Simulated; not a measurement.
# Cu4S4Co4O4, PBE +U: a self-consistent calculation at fixed positions

Program: an electronic-structure code (development build), plane waves with its own PAW datasets. The cell is a known structure type with other elements put in, at an estimated volume. It was generated, and needn't be a real material.

## Input

Lengths are in Å, energies in eV and positions fractional. Keys for the starting density, mixing and convergence are left out.

```yaml
crystal:
  lattice:
    - [3.86010918, 0.0, 8.73142794]
    - [0.0, 3.86010918, 0.0]
    - [3.86010918, 0.0, -8.73142794]
  atoms:
    - { symbol: Cu, position: [0.125, 0.25, 0.625], spin: 1.0 }
    - { symbol: Cu, position: [0.625, 0.25, 0.125], spin: -1.0 }
    - { symbol: Cu, position: [0.375, 0.75, 0.875], spin: 1.0 }
    - { symbol: Cu, position: [0.875, 0.75, 0.375], spin: -1.0 }
    - { symbol: S, position: [0.2971, 0.25, 0.9529] }
    - { symbol: S, position: [0.7971, 0.25, 0.4529] }
    - { symbol: S, position: [0.2029, 0.75, 0.5471] }
    - { symbol: S, position: [0.7029, 0.75, 0.0471] }
    - { symbol: Co, position: [0.125, 0.75, 0.125], spin: 3.0 }
    - { symbol: Co, position: [0.625, 0.75, 0.625], spin: -3.0 }
    - { symbol: Co, position: [0.375, 0.25, 0.375], spin: 3.0 }
    - { symbol: Co, position: [0.875, 0.25, 0.875], spin: -3.0 }
    - { symbol: O, position: [0.0878, 0.25, 0.1622] }
    - { symbol: O, position: [0.5878, 0.25, 0.6622] }
    - { symbol: O, position: [0.4122, 0.75, 0.3378] }
    - { symbol: O, position: [0.9122, 0.75, 0.8378] }
kpoints:
  mp_grid: { grid: [3, 5, 3], shift: [0.5, 0.5, 0.5] }
magnetization:
  spin_polarized: true
scf:
  occupations: { method: fermi_dirac }
hamiltonian:
  pseudopotentials: { kind: paw }
  xc: pbe
  hubbard:
    projectors: all-electron-ortho-atomic
    sites: [{ species: Co, l: d, u_eff: 5.07 }]
basis:
  ecutwfc: 420
```

## Result

- Free energy: -52871.9973 eV per cell, -3304.4998 eV per atom (its zero depends on the PAW datasets)
- Energy extrapolated to zero smearing: -52871.8239 eV per cell
- Valence electrons: 192
- k-points at the start of the run: 15
- Spin: collinear
- Total spin moment of the cell: about 0.0 μB

Electrons near each atom are the smooth valence density's integral over a sphere (radii in Å: Cu 1.40, S 1.32, Co 1.39, O 0.95). The spheres may overlap, only waves up to 11 Å⁻¹ are summed, and the values aren't ionic charges. The spin moments are the program's own, from other spheres that don't overlap.

| Atom | Electrons | Spin moment, μB |
|---|---|---|
| Cu 1 | 18.65 | 0.01 |
| Cu 2 | 18.65 | -0.01 |
| Cu 3 | 18.65 | 0.01 |
| Cu 4 | 18.65 | -0.01 |
| S 5 | 5.29 | 0.01 |
| S 6 | 5.29 | -0.01 |
| S 7 | 5.29 | 0.01 |
| S 8 | 5.29 | -0.01 |
| Co 9 | 16.44 | 2.53 |
| Co 10 | 16.44 | -2.53 |
| Co 11 | 16.44 | 2.53 |
| Co 12 | 16.44 | -2.53 |
| O 13 | 5.68 | 0.07 |
| O 14 | 5.68 | -0.07 |
| O 15 | 5.68 | 0.07 |
| O 16 | 5.68 | -0.07 |

Long-wave Fourier components of the smooth valence density, as its integral over the cell times exp(-iG·r), in electrons:

| h k l | d, Å | Re | Im |
|---|---|---|---|
| 1 0 -1 | 8.731 | 0.41 | 0.00 |
| 2 0 -2 | 4.366 | 130 | 0.00 |
| 0 0 2 | 3.530 | 1.81 | 0.00 |
| 1 1 -1 | 3.530 | -1.82 | 0.00 |
| 1 -1 -1 | 3.530 | 1.82 | 0.00 |
| 2 0 0 | 3.530 | -1.82 | 0.00 |
| 3 0 -3 | 2.910 | 4.23 | 0.00 |
| 1 0 -3 | 2.892 | -23.2 | 0.00 |
| 2 1 -2 | 2.892 | 23.2 | 0.00 |
| 2 -1 -2 | 2.892 | -23.2 | 0.00 |
| 3 0 -1 | 2.892 | 23.2 | 0.00 |
| 1 1 1 | 2.729 | 77.1 | 0.00 |
| 1 -1 1 | 2.729 | -77.1 | 0.00 |
| 0 1 2 | 2.605 | -18.1 | 0.00 |

This state isn't known to be the ground state.
